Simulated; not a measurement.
# Ni4S8, PBE: a self-consistent calculation at fixed positions

Program: an electronic-structure code (development build), plane waves with its own PAW datasets. The cell is a known structure type with other elements put in, then strained and with its atoms displaced. It was generated, and needn't be a real material.

## Input

Lengths are in Å, energies in eV and positions fractional. Keys for the starting density, mixing and convergence are left out.

```yaml
crystal:
  lattice:
    - [5.365633, 0.200098, 0.127211]
    - [0.200098, 5.465394, 0.019634]
    - [0.127211, 0.019634, 5.125709]
  atoms:
    - { symbol: Ni, position: [0.998055, 0.011044, 0.024928] }
    - { symbol: Ni, position: [0.495078, 0.005859, 0.502406] }
    - { symbol: Ni, position: [0.504812, 0.521769, 0.001852] }
    - { symbol: Ni, position: [0.98867, 0.49185, 0.507717] }
    - { symbol: S, position: [0.372689, 0.380347, 0.395615] }
    - { symbol: S, position: [0.111348, 0.591378, 0.876416] }
    - { symbol: S, position: [0.901935, 0.092671, 0.59524] }
    - { symbol: S, position: [0.597133, 0.880678, 0.112233] }
    - { symbol: S, position: [0.611056, 0.622719, 0.609575] }
    - { symbol: S, position: [0.876212, 0.399441, 0.138306] }
    - { symbol: S, position: [0.119452, 0.885854, 0.373844] }
    - { symbol: S, position: [0.380409, 0.105859, 0.890706] }
kpoints:
  mp_grid: { grid: [4, 4, 4], shift: [0.5, 0.0, 0.5] }
magnetization:
  spin_polarized: false
scf:
  occupations: { method: cold, width: 0.2417 }
  lower_state_search: "off"
hamiltonian:
  pseudopotentials: { kind: paw }
  xc: pbe
basis:
  ecutwfc: 420
```

## Result

- Free energy: -30575.0943 eV per cell, -2547.9245 eV per atom (its zero depends on the PAW datasets)
- Energy extrapolated to zero smearing: -30575.0939 eV per cell
- Valence electrons: 120
- k-points at the start of the run: 32
- Spin: not polarised

Electrons near each atom are the smooth valence density's integral over a sphere (radii in Å: Ni 1.38, S 1.32). The spheres may overlap, only waves up to 11 Å⁻¹ are summed, and the values aren't ionic charges.

| Atom | Electrons |
|---|---|
| Ni 1 | 18.43 |
| Ni 2 | 18.63 |
| Ni 3 | 18.51 |
| Ni 4 | 18.75 |
| S 5 | 5.65 |
| S 6 | 5.67 |
| S 7 | 5.84 |
| S 8 | 5.86 |
| S 9 | 5.71 |
| S 10 | 5.77 |
| S 11 | 6.02 |
| S 12 | 5.79 |

Long-wave Fourier components of the smooth valence density, as its integral over the cell times exp(-iG·r), in electrons:

| h k l | d, Å | Re | Im |
|---|---|---|---|
| 0 1 0 | 5.454 | 0.22 | 0.29 |
| 1 0 0 | 5.350 | 0.04 | 0.29 |
| 0 0 1 | 5.121 | -1.04 | -2.57 |
| 1 1 0 | 3.968 | -1.28 | -6.07 |
| 1 0 1 | 3.792 | -0.49 | -1.95 |
| 0 1 1 | 3.742 | -0.64 | -0.25 |
| 0 1 -1 | 3.725 | 0.12 | 5.21 |
| 1 -1 0 | 3.686 | 0.33 | 1.58 |
| 1 0 -1 | 3.614 | -1.34 | 1.78 |
| 1 1 1 | 3.198 | 45.0 | -5.65 |
| 1 1 -1 | 3.079 | 46.2 | 1.74 |
| 1 -1 1 | 3.035 | 44.9 | 0.74 |
| 1 -1 -1 | 2.950 | 45.1 | 5.71 |
| 0 2 0 | 2.727 | 54.7 | -4.64 |

This state isn't known to be the ground state.
